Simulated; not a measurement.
# Br6Ti2Cs2, r2SCAN: a self-consistent calculation at fixed positions

Program: an electronic-structure code (development build), plane waves with its own PAW datasets. The cell is a slab in vacuum. It was generated, and needn't be a real material.

## Input

Lengths are in Å, energies in eV and positions fractional. Keys for the starting density, mixing and convergence are left out.

```yaml
crystal:
  lattice:
    - [8.02405, 0.0, 0.0]
    - [-3.429086, 9.433405, 0.0]
    - [0.0, 0.0, 20.05017651]
  atoms:
    - { symbol: Br, position: [0.011752, 0.929632, 0.57606358] }
    - { symbol: Br, position: [0.269525, 0.103491, 0.42393642] }
    - { symbol: Br, position: [0.064227, 0.658219, 0.45248847] }
    - { symbol: Br, position: [0.675888, 0.3383, 0.54319176] }
    - { symbol: Br, position: [0.592156, 0.66866, 0.49105009] }
    - { symbol: Br, position: [0.818355, 0.06033, 0.43002662] }
    - { symbol: Ti, position: [0.844623, 0.664752, 0.56171115] }
    - { symbol: Ti, position: [0.93549, 0.868347, 0.43500742] }
    - { symbol: Cs, position: [0.120067, 0.349794, 0.52907862] }
    - { symbol: Cs, position: [0.421088, 0.908995, 0.57527876] }
kpoints:
  mp_grid: { grid: [3, 2, 1], shift: [0.5, 0.0, 0.0] }
magnetization:
  spin_polarized: false
scf:
  occupations: { method: fermi_dirac }
  lower_state_search: "off"
hamiltonian:
  pseudopotentials: { kind: paw }
  xc: r2scan
efield:
  axis: 3
  dipole_correction: true
basis:
  ecutwfc: 500
```

## Result

- Free energy: -33148.0219 eV per cell, -3314.8022 eV per atom (its zero depends on the PAW datasets)
- Energy extrapolated to zero smearing: -33147.8274 eV per cell
- Valence electrons: 84
- k-points at the start of the run: 4
- Spin: not polarised

Electrons near each atom are the smooth valence density's integral over a sphere (radii in Å: Br 1.40, Ti 1.40, Cs 1.40). The spheres may overlap, only waves up to 11 Å⁻¹ are summed, and the values aren't ionic charges.

| Atom | Electrons |
|---|---|
| Br 1 | 6.14 |
| Br 2 | 6.04 |
| Br 3 | 6.10 |
| Br 4 | 6.04 |
| Br 5 | 6.13 |
| Br 6 | 6.13 |
| Ti 7 | 10.61 |
| Ti 8 | 10.54 |
| Cs 9 | 6.67 |
| Cs 10 | 6.67 |

Long-wave Fourier components of the smooth valence density, as the integral over the cell of the density times exp(-iG·r), in electrons:

| h k l | d, Å | Re | Im |
|---|---|---|---|
| 0 0 1 | 20.050 | -76.7 | 1.63 |
| 0 0 2 | 10.025 | 57.1 | -2.72 |
| 0 1 0 | 9.433 | 10.8 | 17.3 |
| 0 1 1 | 8.536 | -10.2 | -20.7 |
| 0 1 -1 | 8.536 | -6.39 | -10.8 |
| 1 0 0 | 7.541 | 20.3 | 10.4 |
| 1 -1 0 | 7.214 | 13.9 | -14.7 |
| 1 0 1 | 7.059 | -20.1 | -13.2 |
| 1 0 -1 | 7.059 | -16.7 | -6.46 |
| 0 1 2 | 6.870 | 4.38 | 20.6 |
| 0 1 -2 | 6.870 | -0.71 | 2.63 |
| 1 -1 1 | 6.788 | -10.1 | 9.15 |
| 1 -1 -1 | 6.788 | -15.3 | 16.7 |
| 0 0 3 | 6.683 | -31.7 | 3.09 |

This state isn't known to be the ground state.
